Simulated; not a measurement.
# Se4Cu2O10, a composed functional: a self-consistent calculation at fixed positions

Program: an electronic-structure code (development build), plane waves with its own PAW datasets. The cell matches entry 2211417 of the Crystallography Open Database, at 1.020 times its volume per atom.

## Input

Lengths are in Å, energies in eV and positions fractional. Keys for the starting density, mixing and convergence are left out.

```yaml
crystal:
  lattice:
    - [0.0, 4.901453, 0.0]
    - [6.233579, -2.450727, 0.0]
    - [3.007018, 0.0, -7.460256]
  atoms:
    - { symbol: Se, position: [0.2044, 0.2798, 0.17017] }
    - { symbol: Se, position: [0.9246, 0.7202, 0.32983] }
    - { symbol: Se, position: [0.7956, 0.7202, 0.82983] }
    - { symbol: Se, position: [0.0754, 0.2798, 0.67017] }
    - { symbol: Cu, position: [0.5, 0.0, 0.5] }
    - { symbol: Cu, position: [0.5, 0.0, 0.0] }
    - { symbol: O, position: [0.882, 0.0, 0.25] }
    - { symbol: O, position: [0.118, 0.0, 0.75] }
    - { symbol: O, position: [0.4009, 0.2512, 0.3407] }
    - { symbol: O, position: [0.1497, 0.7488, 0.1593] }
    - { symbol: O, position: [0.5991, 0.7488, 0.6593] }
    - { symbol: O, position: [0.8503, 0.2512, 0.8407] }
    - { symbol: O, position: [0.3987, 0.2524, 0.0126] }
    - { symbol: O, position: [0.1463, 0.7476, 0.4874] }
    - { symbol: O, position: [0.6013, 0.7476, 0.9874] }
    - { symbol: O, position: [0.8537, 0.2524, 0.5126] }
kpoints:
  mp_grid: { grid: [4, 3, 3], shift: [0.5, 0.0, 0.5] }
magnetization:
  spin_polarized: false
scf:
  occupations: { method: methfessel_paxton, width: 0.0224 }
  lower_state_search: "off"
hamiltonian:
  pseudopotentials: { kind: paw }
  xc: { exchange: { pbe: 0.37, b88: 0.63 }, correlation: pbe }
basis:
  ecutwfc: 420
```

## Result

- Free energy: -40833.3636 eV per cell, -2552.0852 eV per atom (its zero depends on the PAW datasets)
- Energy extrapolated to zero smearing: -40833.3634 eV per cell
- Valence electrons: 162
- k-points at the start of the run: 18
- Spin: not polarised

Electrons near each atom are the smooth valence density's integral over a sphere (radii in Å: Se 1.40, Cu 1.40, O 0.95). The spheres may overlap, only waves up to 11 Å⁻¹ are summed, and the values aren't ionic charges.

| Atom | Electrons |
|---|---|
| Se 1 | 16.48 |
| Se 2 | 16.48 |
| Se 3 | 16.48 |
| Se 4 | 16.48 |
| Cu 5 | 18.86 |
| Cu 6 | 18.86 |
| O 7 | 5.71 |
| O 8 | 5.71 |
| O 9 | 5.77 |
| O 10 | 5.77 |
| O 11 | 5.77 |
| O 12 | 5.77 |
| O 13 | 5.76 |
| O 14 | 5.76 |
| O 15 | 5.76 |
| O 16 | 5.76 |

Long-wave Fourier components of the smooth valence density, as its integral over the cell times exp(-iG·r), in electrons:

| h k l | d, Å | Re | Im |
|---|---|---|---|
| 0 1 0 | 5.782 | 34.9 | 0.00 |
| 1 0 0 | 4.513 | 0.46 | 0.00 |
| 1 -1 0 | 4.513 | 0.46 | 0.00 |
| 1 0 1 | 4.138 | -31.2 | 0.00 |
| 1 -1 -1 | 4.138 | 31.2 | 0.00 |
| 0 1 2 | 3.860 | 1.52 | 0.00 |
| 0 0 2 | 3.730 | 7.32 | 0.00 |
| 1 0 -1 | 3.634 | 3.09 | 0.00 |
| 1 -1 1 | 3.634 | -3.09 | 0.00 |
| 1 1 1 | 3.148 | 21.6 | 0.00 |
| 1 -2 -1 | 3.148 | -21.6 | 0.00 |
| 1 0 2 | 3.106 | -77.9 | 0.00 |
| 1 -1 -2 | 3.106 | -77.9 | 0.00 |
| 1 1 0 | 3.030 | -53.1 | 0.00 |

This state isn't known to be the ground state.
